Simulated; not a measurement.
# Si4Co2Tb2, PBE: a self-consistent calculation at fixed positions

Program: an electronic-structure code (development build), plane waves with its own PAW datasets. The cell is strained, with displaced atoms. It was generated, and needn't be a real material.

## Input

Lengths are in Å, energies in eV and positions fractional. Keys for the starting density, mixing and convergence are left out.

```yaml
crystal:
  lattice:
    - [4.041131, 0.025969, -0.038291]
    - [1.968081, -8.035591, -0.009782]
    - [0.037702, 0.004562, -3.934045]
  atoms:
    - { symbol: Si, position: [0.75089, 0.496906, 0.737727] }
    - { symbol: Si, position: [0.245415, 0.50164, 0.244303] }
    - { symbol: Co, position: [0.342523, 0.359976, 0.76277], spin: 3.0 }
    - { symbol: Co, position: [0.669144, 0.655873, 0.251988], spin: 3.0 }
    - { symbol: Tb, position: [0.084371, 0.793863, 0.758302], spin: 6.0 }
    - { symbol: Tb, position: [0.88743, 0.204672, 0.227704], spin: 6.0 }
    - { symbol: Si, position: [0.440656, 0.109822, 0.763833] }
    - { symbol: Si, position: [0.548286, 0.882252, 0.227648] }
kpoints:
  mp_grid: { grid: [5, 3, 5], shift: [0.0, 0.0, 0.0] }
magnetization:
  spin_polarized: true
scf:
  occupations: { method: gaussian, width: 0.1861 }
hamiltonian:
  pseudopotentials: { kind: paw }
  xc: pbe
basis:
  ecutwfc: 420
```

## Result

- Free energy: -32687.1964 eV per cell, -4085.8996 eV per atom (its zero depends on the PAW datasets)
- Energy extrapolated to zero smearing: -32687.0695 eV per cell
- Valence electrons: 88
- k-points at the start of the run: 38
- Spin: collinear
- Total spin moment of the cell: about 12.0 μB

Electrons near each atom are the smooth valence density's integral over a sphere (radii in Å: Si 1.40, Co 1.39, Tb 1.40). The spheres may overlap, only waves up to 11 Å⁻¹ are summed, and the values aren't ionic charges. The spin moments are the program's own, from other spheres that don't overlap.

| Atom | Electrons | Spin moment, μB |
|---|---|---|
| Si 1 | 3.72 | -0.01 |
| Si 2 | 3.71 | -0.01 |
| Co 3 | 17.57 | 0.06 |
| Co 4 | 17.63 | 0.07 |
| Tb 5 | 16.83 | 5.92 |
| Tb 6 | 16.82 | 5.92 |
| Si 7 | 3.79 | -0.01 |
| Si 8 | 4.39 | -0.01 |

Long-wave Fourier components of the smooth valence density, as its integral over the cell times exp(-iG·r), in electrons:

| h k l | d, Å | Re | Im |
|---|---|---|---|
| 0 1 0 | 8.048 | -11.4 | 1.12 |
| 0 2 0 | 4.024 | -27.4 | 0.66 |
| 0 0 1 | 3.933 | 4.02 | 0.08 |
| 1 0 0 | 3.931 | 4.03 | 2.42 |
| 1 1 0 | 3.907 | 7.22 | 2.73 |
| 0 1 -1 | 3.537 | 1.05 | -0.93 |
| 0 1 1 | 3.531 | -0.16 | -3.11 |
| 1 -1 0 | 3.248 | 16.8 | -0.34 |
| 1 2 0 | 3.208 | 14.8 | -4.50 |
| 0 2 -1 | 2.816 | 31.2 | -1.65 |
| 0 2 1 | 2.810 | -35.0 | 2.94 |
| 1 0 1 | 2.807 | 33.1 | 0.08 |
| 1 1 1 | 2.797 | -33.5 | 1.53 |
| 1 0 -1 | 2.754 | -30.8 | -0.79 |

This state isn't known to be the ground state. An open f shell has many self-consistent states, and a run often ends in a higher one.
